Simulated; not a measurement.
# C6SOH6, PBE: a self-consistent calculation at fixed positions

Program: an electronic-structure code (development build), plane waves with its own PAW datasets. The system is an isolated atom, molecule or cluster in a periodic box.

## Input

Lengths are in Å, energies in eV and positions fractional. Keys for the starting density, mixing and convergence are left out.

```yaml
crystal:
  lattice:
    - [14.147371, 0.0, 0.0]
    - [0.0, 14.994527, 0.0]
    - [0.0, 0.0, 14.734336]
  atoms:
    - { symbol: C, position: [0.436437, 0.544235765, 0.551482817] }
    - { symbol: C, position: [0.435512341, 0.462876143, 0.606969303] }
    - { symbol: C, position: [0.512169236, 0.404940366, 0.591000117] }
    - { symbol: C, position: [0.583586809, 0.416012377, 0.521188566] }
    - { symbol: C, position: [0.577577105, 0.492476743, 0.473399127] }
    - { symbol: C, position: [0.511646682, 0.557869741, 0.493661036] }
    - { symbol: S, position: [0.503754848, 0.661729871, 0.423011434] }
    - { symbol: O, position: [0.35852601, 0.600882459, 0.574549455] }
    - { symbol: H, position: [0.381413431, 0.448938635, 0.655756415] }
    - { symbol: H, position: [0.512306069, 0.338270129, 0.629847936] }
    - { symbol: H, position: [0.64147399, 0.365795053, 0.511265803] }
    - { symbol: H, position: [0.636437066, 0.51631561, 0.426645262] }
    - { symbol: H, position: [0.470699051, 0.626511756, 0.344243585] }
    - { symbol: H, position: [0.377091806, 0.635817609, 0.63416112] }
kpoints:
  mp_grid: { grid: [1, 1, 1], shift: [0.0, 0.0, 0.0] }
magnetization:
  spin_polarized: false
scf:
  occupations: { method: fixed }
  lower_state_search: "off"
hamiltonian:
  pseudopotentials: { kind: paw }
  xc: pbe
basis:
  ecutwfc: 420
```

## Result

- Free energy: -3068.3861 eV per cell, -219.1704 eV per atom (its zero depends on the PAW datasets)
- Valence electrons: 42
- k-points at the start of the run: 1
- Spin: not polarised

Electrons near each atom are the smooth valence density's integral over a sphere (radii in Å: C 1.06, S 1.32, O 0.95, H 0.66). The spheres may overlap, only waves up to 11 Å⁻¹ are summed, and the values aren't ionic charges.

| Atom | Electrons |
|---|---|
| C 1 | 4.71 |
| C 2 | 4.57 |
| C 3 | 4.49 |
| C 4 | 4.64 |
| C 5 | 4.74 |
| C 6 | 4.58 |
| S 7 | 5.56 |
| O 8 | 5.85 |
| H 9 | 0.89 |
| H 10 | 0.80 |
| H 11 | 0.83 |
| H 12 | 0.81 |
| H 13 | 0.75 |
| H 14 | 0.84 |

Long-wave Fourier components of the smooth valence density, as its integral over the cell times exp(-iG·r), in electrons:

| h k l | d, Å | Re | Im |
|---|---|---|---|
| 0 1 0 | 14.995 | -33.9 | 5.38 |
| 0 0 1 | 14.734 | -36.4 | 6.46 |
| 1 0 0 | 14.147 | -35.8 | -3.11 |
| 0 1 1 | 10.509 | 33.0 | -11.0 |
| 0 1 -1 | 10.509 | 26.3 | 1.55 |
| 1 1 0 | 10.290 | 33.5 | -1.76 |
| 1 -1 0 | 10.290 | 24.2 | 6.69 |
| 1 0 1 | 10.205 | 35.5 | -2.93 |
| 1 0 -1 | 10.205 | 26.6 | 6.72 |
| 1 1 1 | 8.436 | -37.0 | 8.77 |
| 1 1 -1 | 8.436 | -21.8 | -4.17 |
| 1 -1 1 | 8.436 | -21.1 | -1.83 |
| 1 -1 -1 | 8.436 | -20.8 | -8.49 |
| 0 2 0 | 7.497 | 16.2 | -5.60 |

This state isn't known to be the ground state.
